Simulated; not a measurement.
# TlClO4, LDA: a self-consistent calculation at fixed positions

Program: an electronic-structure code (development build), plane waves with its own PAW datasets. The cell is strained, with displaced atoms. It was generated, and needn't be a real material.

## Input

Lengths are in Å, energies in eV and positions fractional. Keys for the starting density, mixing and convergence are left out.

```yaml
crystal:
  lattice:
    - [0.066217, 3.784014, 3.966802]
    - [3.867547, 0.037442, 3.995577]
    - [3.794808, 3.74005, 0.110181]
  atoms:
    - { symbol: Tl, position: [0.52365, 0.529358, 0.479288] }
    - { symbol: Cl, position: [0.969874, 0.012115, 0.016298] }
    - { symbol: O, position: [0.085461, 0.157042, 0.1409] }
    - { symbol: O, position: [0.603775, 0.137, 0.139549] }
    - { symbol: O, position: [0.18224, 0.124164, 0.583587] }
    - { symbol: O, position: [0.104813, 0.627152, 0.156491] }
kpoints:
  mp_grid: { grid: [4, 4, 4], shift: [0.5, 0.0, 0.5] }
magnetization:
  spin_polarized: false
scf:
  occupations: { method: fermi_dirac }
  lower_state_search: "off"
hamiltonian:
  pseudopotentials: { kind: paw }
  xc: lda
basis:
  ecutwfc: 420
```

## Result

- Free energy: -14398.5646 eV per cell, -2399.7608 eV per atom (its zero depends on the PAW datasets)
- Energy extrapolated to zero smearing: -14398.5475 eV per cell
- Valence electrons: 44
- k-points at the start of the run: 32
- Spin: not polarised

Electrons near each atom are the smooth valence density's integral over a sphere (radii in Å: Tl 1.40, Cl 1.28, O 0.95). The spheres may overlap, only waves up to 11 Å⁻¹ are summed, and the values aren't ionic charges.

| Atom | Electrons |
|---|---|
| Tl 1 | 11.08 |
| Cl 2 | 7.23 |
| O 3 | 5.43 |
| O 4 | 5.56 |
| O 5 | 5.32 |
| O 6 | 5.46 |

Long-wave Fourier components of the smooth valence density, as its integral over the cell times exp(-iG·r), in electrons:

| h k l | d, Å | Re | Im |
|---|---|---|---|
| 1 1 1 | 4.491 | 3.34 | 8.69 |
| 0 1 0 | 4.434 | 1.72 | -6.85 |
| 1 0 0 | 4.392 | 1.92 | -5.24 |
| 0 0 1 | 4.325 | 0.27 | -11.3 |
| 1 1 0 | 3.924 | 10.0 | -2.14 |
| 0 1 1 | 3.796 | 9.96 | -1.16 |
| 1 0 1 | 3.743 | 13.1 | 0.18 |
| 1 2 1 | 2.779 | 8.48 | -1.90 |
| 2 1 1 | 2.737 | 7.99 | -4.40 |
| 1 0 -1 | 2.680 | 8.43 | 3.14 |
| 0 1 -1 | 2.680 | 8.36 | -1.91 |
| 1 -1 0 | 2.668 | 7.78 | -0.20 |
| 1 1 2 | 2.662 | 8.32 | -2.27 |
| 2 2 1 | 2.386 | -9.01 | 7.18 |

This state isn't known to be the ground state.
